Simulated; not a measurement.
# Sn2Pt, PBEsol with spin-orbit coupling: a self-consistent calculation at fixed positions

Program: an electronic-structure code (development build), plane waves with its own PAW datasets. The cell is strained, with displaced atoms. It was generated, and needn't be a real material.

## Input

Lengths are in Å, energies in eV and positions fractional. Keys for the starting density, mixing and convergence are left out.

```yaml
crystal:
  lattice:
    - [-0.034487, 3.359657, 3.416092]
    - [3.216999, 0.050662, 3.330943]
    - [3.114142, 3.171652, 0.153519]
  atoms:
    - { symbol: Sn, position: [0.269888, 0.234579, 0.264143] }
    - { symbol: Sn, position: [0.758409, 0.756897, 0.758649] }
    - { symbol: Pt, position: [0.971444, 0.944093, 0.110761] }
kpoints:
  mp_grid: { grid: [5, 5, 5], shift: [0.5, 0.0, 0.0] }
magnetization:
  noncollinear: true
  spin_orbit: true
scf:
  occupations: { method: fermi_dirac }
hamiltonian:
  pseudopotentials: { kind: paw_fr }
  xc: pbesol
basis:
  ecutwfc: 420
```

## Result

- Free energy: -24321.9017 eV per cell, -8107.3006 eV per atom (its zero depends on the PAW datasets)
- Energy extrapolated to zero smearing: -24321.8842 eV per cell
- Valence electrons: 46
- k-points at the start of the run: 63
- Spin: spinor wavefunctions, with every site's spin moment under 0.01 μB

Electrons near each atom are the smooth valence density's integral over a sphere (radii in Å: Sn 1.40, Pt 1.40). The spheres may overlap, only waves up to 11 Å⁻¹ are summed, and the values aren't ionic charges.

| Atom | Electrons |
|---|---|
| Sn 1 | 12.29 |
| Sn 2 | 12.46 |
| Pt 3 | 17.23 |

Long-wave Fourier components of the smooth valence density, as its integral over the cell times exp(-iG·r), in electrons:

| h k l | d, Å | Re | Im |
|---|---|---|---|
| 1 0 0 | 3.855 | 12.3 | 2.43 |
| 1 1 1 | 3.798 | 12.5 | -2.11 |
| 0 1 0 | 3.728 | 13.4 | 4.50 |
| 0 0 1 | 3.569 | 9.26 | -8.08 |
| 1 1 0 | 3.289 | -7.35 | 7.04 |
| 1 0 1 | 3.232 | -6.97 | -2.97 |
| 0 1 1 | 3.180 | -6.28 | -3.11 |
| 2 1 1 | 2.395 | 21.1 | -2.75 |
| 1 -1 0 | 2.318 | 20.2 | -2.80 |
| 1 2 1 | 2.314 | 20.2 | 0.14 |
| 1 0 -1 | 2.260 | 17.0 | 5.71 |
| 0 1 -1 | 2.225 | 15.5 | 7.67 |
| 1 1 2 | 2.218 | 16.4 | -8.10 |
| 2 2 1 | 2.020 | 6.47 | 2.26 |

This state isn't known to be the ground state.
